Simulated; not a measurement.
# K2SiF6, PBEsol: a self-consistent calculation at fixed positions

Program: an electronic-structure code (development build), plane waves with its own PAW datasets. The cell is a known structure type with other elements put in, then strained and with its atoms displaced. It was generated, and needn't be a real material.

## Input

Lengths are in Å, energies in eV and positions fractional. Keys for the starting density, mixing and convergence are left out.

```yaml
crystal:
  lattice:
    - [2.769142, 4.757227, 0.013385]
    - [-2.767167, 4.756087, 0.028316]
    - [-0.012354, 0.019921, 4.567222]
  atoms:
    - { symbol: K, position: [0.319391, 0.329435, 0.683708] }
    - { symbol: K, position: [0.672929, 0.666503, 0.292844] }
    - { symbol: Si, position: [0.992266, 0.991144, 0.964531] }
    - { symbol: F, position: [0.148026, 0.695098, 0.211675] }
    - { symbol: F, position: [0.164513, 0.153339, 0.21878] }
    - { symbol: F, position: [0.689781, 0.156342, 0.204785] }
    - { symbol: F, position: [0.838488, 0.287614, 0.804326] }
    - { symbol: F, position: [0.298517, 0.855007, 0.790431] }
    - { symbol: F, position: [0.836921, 0.848379, 0.78985] }
kpoints:
  mp_grid: { grid: [4, 4, 4], shift: [0.5, 0.5, 0.5] }
magnetization:
  spin_polarized: false
scf:
  occupations: { method: fermi_dirac, width: 0.0608 }
  lower_state_search: "off"
hamiltonian:
  pseudopotentials: { kind: paw }
  xc: pbesol
basis:
  ecutwfc: 420
```

## Result

- Free energy: -8467.2355 eV per cell, -940.8039 eV per atom (its zero depends on the PAW datasets)
- Energy extrapolated to zero smearing: -8467.2355 eV per cell
- Valence electrons: 64
- k-points at the start of the run: 32
- Spin: not polarised

Electrons near each atom are the smooth valence density's integral over a sphere (radii in Å: K 1.40, Si 1.40, F 0.96). The spheres may overlap, only waves up to 11 Å⁻¹ are summed, and the values aren't ionic charges.

| Atom | Electrons |
|---|---|
| K 1 | 7.84 |
| K 2 | 7.83 |
| Si 3 | 7.37 |
| F 4 | 6.74 |
| F 5 | 6.70 |
| F 6 | 6.74 |
| F 7 | 6.84 |
| F 8 | 6.79 |
| F 9 | 6.81 |

Long-wave Fourier components of the smooth valence density, as its integral over the cell times exp(-iG·r), in electrons:

| h k l | d, Å | Re | Im |
|---|---|---|---|
| 1 0 0 | 4.786 | 5.57 | 0.00 |
| 0 1 0 | 4.784 | 6.63 | -0.57 |
| 1 1 0 | 4.756 | 4.51 | 0.78 |
| 0 0 1 | 4.567 | 7.28 | -0.33 |
| 0 1 1 | 3.318 | 6.49 | 1.63 |
| 1 1 1 | 3.309 | 4.74 | 0.77 |
| 1 0 -1 | 3.304 | 3.77 | 1.20 |
| 1 0 1 | 3.304 | 5.72 | 2.14 |
| 0 1 -1 | 3.289 | 3.81 | -1.25 |
| 1 1 -1 | 3.280 | 7.04 | -1.20 |
| 1 -1 0 | 2.768 | 0.38 | -0.48 |
| 2 1 0 | 2.752 | -0.37 | 1.89 |
| 1 2 0 | 2.751 | 0.48 | -1.09 |
| 2 0 0 | 2.393 | -19.6 | -0.94 |

This state isn't known to be the ground state.
